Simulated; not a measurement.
# Hf2Cd2Ga2S8, r2SCAN: a self-consistent calculation at fixed positions

Program: an electronic-structure code (development build), plane waves with its own PAW datasets. The cell is a known structure type with other elements put in, at an estimated volume. It was generated, and needn't be a real material.

## Input

Lengths are in Å, energies in eV and positions fractional. Keys for the starting density, mixing and convergence are left out.

```yaml
crystal:
  lattice:
    - [-10.094651, 0.0, 0.0]
    - [0.0, -4.984983, 3.126886]
    - [0.0, 4.984983, 3.126886]
  atoms:
    - { symbol: Hf, position: [0.0, 0.0, 0.0] }
    - { symbol: Hf, position: [0.5, 0.0, 0.0] }
    - { symbol: Cd, position: [0.25, 0.61211, 0.27383] }
    - { symbol: Cd, position: [0.75, 0.27383, 0.61211] }
    - { symbol: Ga, position: [0.25, 0.2701, 0.7057] }
    - { symbol: Ga, position: [0.75, 0.7057, 0.2701] }
    - { symbol: S, position: [0.5834, 0.9133, 0.4641] }
    - { symbol: S, position: [0.4166, 0.4641, 0.9133] }
    - { symbol: S, position: [0.9166, 0.9133, 0.4641] }
    - { symbol: S, position: [0.0834, 0.4641, 0.9133] }
    - { symbol: S, position: [0.25, 0.9147, 0.7091] }
    - { symbol: S, position: [0.75, 0.7091, 0.9147] }
    - { symbol: S, position: [0.25, 0.1958, 0.3282] }
    - { symbol: S, position: [0.75, 0.3282, 0.1958] }
kpoints:
  mp_grid: { grid: [2, 4, 4], shift: [0.5, 0.0, 0.0] }
magnetization:
  spin_polarized: false
scf:
  occupations: { method: methfessel_paxton, width: 0.0357 }
  lower_state_search: "off"
hamiltonian:
  pseudopotentials: { kind: paw }
  xc: r2scan
basis:
  ecutwfc: 500
```

## Result

- Free energy: -62836.4950 eV per cell, -4488.3211 eV per atom (its zero depends on the PAW datasets)
- Energy extrapolated to zero smearing: -62836.4949 eV per cell
- Valence electrons: 166
- k-points at the start of the run: 7
- Spin: not polarised

Electrons near each atom are the smooth valence density's integral over a sphere (radii in Å: Hf 1.40, Cd 1.40, Ga 1.40, S 1.32). The spheres may overlap, only waves up to 11 Å⁻¹ are summed, and the values aren't ionic charges.

| Atom | Electrons |
|---|---|
| Hf 1 | 23.42 |
| Hf 2 | 23.42 |
| Cd 3 | 18.79 |
| Cd 4 | 18.79 |
| Ga 5 | 13.25 |
| Ga 6 | 13.25 |
| S 7 | 5.47 |
| S 8 | 5.47 |
| S 9 | 5.47 |
| S 10 | 5.47 |
| S 11 | 5.54 |
| S 12 | 5.54 |
| S 13 | 5.50 |
| S 14 | 5.50 |

Long-wave Fourier components of the smooth valence density, as its integral over the cell times exp(-iG·r), in electrons:

| h k l | d, Å | Re | Im |
|---|---|---|---|
| 0 0 1 | 5.298 | 25.0 | -5.14 |
| 0 1 0 | 5.298 | 25.0 | -5.14 |
| 2 0 0 | 5.047 | -21.6 | 0.00 |
| 0 1 -1 | 4.985 | -3.27 | 0.00 |
| 1 0 1 | 4.691 | -0.54 | -8.23 |
| 1 0 -1 | 4.691 | 0.54 | -8.23 |
| 1 1 0 | 4.691 | 0.54 | 8.23 |
| 1 -1 0 | 4.691 | -0.54 | 8.23 |
| 1 1 -1 | 4.470 | -18.5 | 0.00 |
| 1 -1 1 | 4.470 | 18.5 | 0.00 |
| 2 0 1 | 3.654 | 54.0 | 7.69 |
| 2 0 -1 | 3.654 | 54.0 | -7.69 |
| 2 1 0 | 3.654 | 54.0 | 7.69 |
| 2 -1 0 | 3.654 | 54.0 | -7.69 |

This state isn't known to be the ground state.
